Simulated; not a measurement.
# Nb2Te8, RPBE +U: a self-consistent calculation at fixed positions

Program: an electronic-structure code (development build), plane waves with its own PAW datasets. The cell matches entry 2101236 of the Crystallography Open Database, at 1.038 times its volume per atom.

## Input

Lengths are in Å, energies in eV and positions fractional. Keys for the starting density, mixing and convergence are left out.

```yaml
crystal:
  lattice:
    - [6.56561696, 0.0, 0.0]
    - [0.0, 6.56561696, 0.0]
    - [0.0, 0.0, 6.90810044]
  atoms:
    - { symbol: Nb, position: [0.0, 0.0, 0.25] }
    - { symbol: Nb, position: [0.0, 0.0, 0.75] }
    - { symbol: Te, position: [0.2359, 0.0921, 0.0] }
    - { symbol: Te, position: [0.9079, 0.2359, 0.0] }
    - { symbol: Te, position: [0.7641, 0.9079, 0.0] }
    - { symbol: Te, position: [0.0921, 0.7641, 0.0] }
    - { symbol: Te, position: [0.2359, 0.9079, 0.5] }
    - { symbol: Te, position: [0.9079, 0.7641, 0.5] }
    - { symbol: Te, position: [0.7641, 0.0921, 0.5] }
    - { symbol: Te, position: [0.0921, 0.2359, 0.5] }
kpoints:
  mp_grid: { grid: [3, 3, 3], shift: [0.0, 0.0, 0.5] }
magnetization:
  spin_polarized: false
scf:
  occupations: { method: fermi_dirac }
  lower_state_search: "off"
hamiltonian:
  pseudopotentials: { kind: paw }
  xc: rpbe
  hubbard:
    projectors: all-electron-ortho-atomic
    sites: [{ species: Nb, l: d, u_eff: 2.07 }]
basis:
  ecutwfc: 420
```

## Result

- Free energy: -64989.6365 eV per cell, -6498.9636 eV per atom (its zero depends on the PAW datasets)
- Energy extrapolated to zero smearing: -64989.5253 eV per cell
- Valence electrons: 154
- k-points at the start of the run: 6
- Spin: not polarised

Electrons near each atom are the smooth valence density's integral over a sphere (radii in Å: Nb 1.40, Te 1.40). The spheres may overlap, only waves up to 11 Å⁻¹ are summed, and the values aren't ionic charges.

| Atom | Electrons |
|---|---|
| Nb 1 | 13.56 |
| Nb 2 | 13.56 |
| Te 3 | 15.02 |
| Te 4 | 15.02 |
| Te 5 | 15.02 |
| Te 6 | 15.02 |
| Te 7 | 15.02 |
| Te 8 | 15.02 |
| Te 9 | 15.02 |
| Te 10 | 15.02 |

Eigenvalues of the Hubbard occupation matrices (for one spin):

- Nb 1 4d: 0.52 0.52 0.58 0.59 0.75
- Nb 2 4d: 0.52 0.52 0.58 0.59 0.75

Long-wave Fourier components of the smooth valence density, as its integral over the cell times exp(-iG·r), in electrons:

| h k l | d, Å | Re | Im |
|---|---|---|---|
| 0 1 0 | 6.566 | 74.5 | 0.00 |
| 1 0 0 | 6.566 | 74.5 | 0.00 |
| 1 1 0 | 4.643 | 27.3 | 0.00 |
| 1 -1 0 | 4.643 | 27.3 | 0.00 |
| 0 0 2 | 3.454 | 67.7 | 0.00 |
| 0 2 0 | 3.283 | -7.89 | 0.00 |
| 2 0 0 | 3.283 | -7.89 | 0.00 |
| 0 1 2 | 3.057 | 20.8 | 0.00 |
| 0 1 -2 | 3.057 | 20.8 | 0.00 |
| 1 0 2 | 3.057 | 20.8 | 0.00 |
| 1 0 -2 | 3.057 | 20.8 | 0.00 |
| 1 2 0 | 2.936 | -15.1 | 0.00 |
| 1 -2 0 | 2.936 | -15.1 | 0.00 |
| 2 1 0 | 2.936 | -15.1 | 0.00 |

This state isn't known to be the ground state.
